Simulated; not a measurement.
# S3CoNa2Fe2, PBE: a self-consistent calculation at fixed positions

Program: an electronic-structure code (development build), plane waves with its own PAW datasets. The cell is a crystal's, with a point defect. It was generated, and needn't be a real material.

## Input

Lengths are in Å, energies in eV and positions fractional. Keys for the starting density, mixing and convergence are left out.

```yaml
crystal:
  lattice:
    - [-0.031744, -0.088241, 5.410767]
    - [6.314929, -0.102404, -0.03674]
    - [3.084614, 5.302463, -2.81224]
  atoms:
    - { symbol: S, position: [0.839594, 0.112013, 0.191861] }
    - { symbol: Co, position: [0.632981, 0.898623, 0.763868], spin: 3, spin_axis: [1.0, 0.0, 0.0] }
    - { symbol: S, position: [0.151786, 0.311323, 0.779107] }
    - { symbol: S, position: [0.39933, 0.659959, 0.247947] }
    - { symbol: Na, position: [0.314968, 0.728651, 0.562556] }
    - { symbol: Na, position: [0.695905, 0.291002, 0.395653] }
    - { symbol: Fe, position: [0.034864, 0.9628, 0.021219], spin: 4, spin_axis: [-0.5, 0.86602, 0.0] }
    - { symbol: Fe, position: [0.534076, 0.975457, 0.048568], spin: 4, spin_axis: [-0.49999, -0.86603, 0.0] }
kpoints:
  mp_grid: { grid: [4, 3, 4], shift: [0.5, 0.0, 0.5] }
magnetization:
  noncollinear: true
  spin_orbit: false
scf:
  occupations: { method: fermi_dirac }
hamiltonian:
  pseudopotentials: { kind: paw }
  xc: pbe
basis:
  ecutwfc: 420
```

## Result

- Free energy: -19765.1421 eV per cell, -2470.6428 eV per atom (its zero depends on the PAW datasets)
- Energy extrapolated to zero smearing: -19765.0779 eV per cell
- Valence electrons: 85
- k-points at the start of the run: 24
- Spin: spinor wavefunctions
- Total spin moment of the cell: about (4.7, 0.4, 0.0) μB

Electrons near each atom are the smooth valence density's integral over a sphere (radii in Å: S 1.32, Co 1.39, Na 1.40, Fe 1.40). The spheres may overlap, only waves up to 11 Å⁻¹ are summed, and the values aren't ionic charges. The spin moments are the program's own, under a smooth weight round each atom that overlaps its neighbours', so an atom can show some of a neighbour's spin and they needn't add up to the total.

| Atom | Electrons | Spin moment (x, y, z), μB |
|---|---|---|
| S 1 | 5.69 | 0.14, -0.17, 0.00 |
| Co 2 | 16.30 | 1.75, 0.57, 0.00 |
| S 3 | 5.28 | 0.10, -0.02, 0.00 |
| S 4 | 5.52 | 0.09, -0.01, 0.00 |
| Na 5 | 8.47 | 0.06, 0.02, 0.00 |
| Na 6 | 8.50 | 0.02, -0.01, 0.00 |
| Fe 7 | 15.77 | 1.25, 2.33, 0.00 |
| Fe 8 | 16.20 | 0.90, -2.29, 0.00 |

Long-wave Fourier components of the smooth valence density, as its integral over the cell times exp(-iG·r), in electrons:

| h k l | d, Å | Re | Im |
|---|---|---|---|
| 0 1 0 | 5.506 | 36.4 | 11.3 |
| 0 1 1 | 5.347 | 21.4 | 7.63 |
| 0 0 1 | 5.305 | 17.9 | 2.86 |
| 1 0 -1 | 4.885 | 4.69 | 5.60 |
| 1 0 0 | 4.755 | -14.2 | 8.72 |
| 1 -1 -1 | 4.133 | 24.0 | -2.96 |
| 1 1 0 | 4.082 | 4.05 | 1.35 |
| 1 1 -1 | 3.310 | -10.9 | 23.7 |
| 1 -1 -2 | 3.266 | -10.2 | -23.2 |
| 1 -1 0 | 3.254 | -12.2 | 20.4 |
| 1 1 1 | 3.165 | -12.5 | -17.6 |
| 0 2 1 | 3.156 | 16.8 | 6.98 |
| 0 1 -1 | 3.130 | 35.7 | -1.56 |
| 0 1 2 | 3.043 | 20.7 | -9.31 |

This state isn't known to be the ground state.
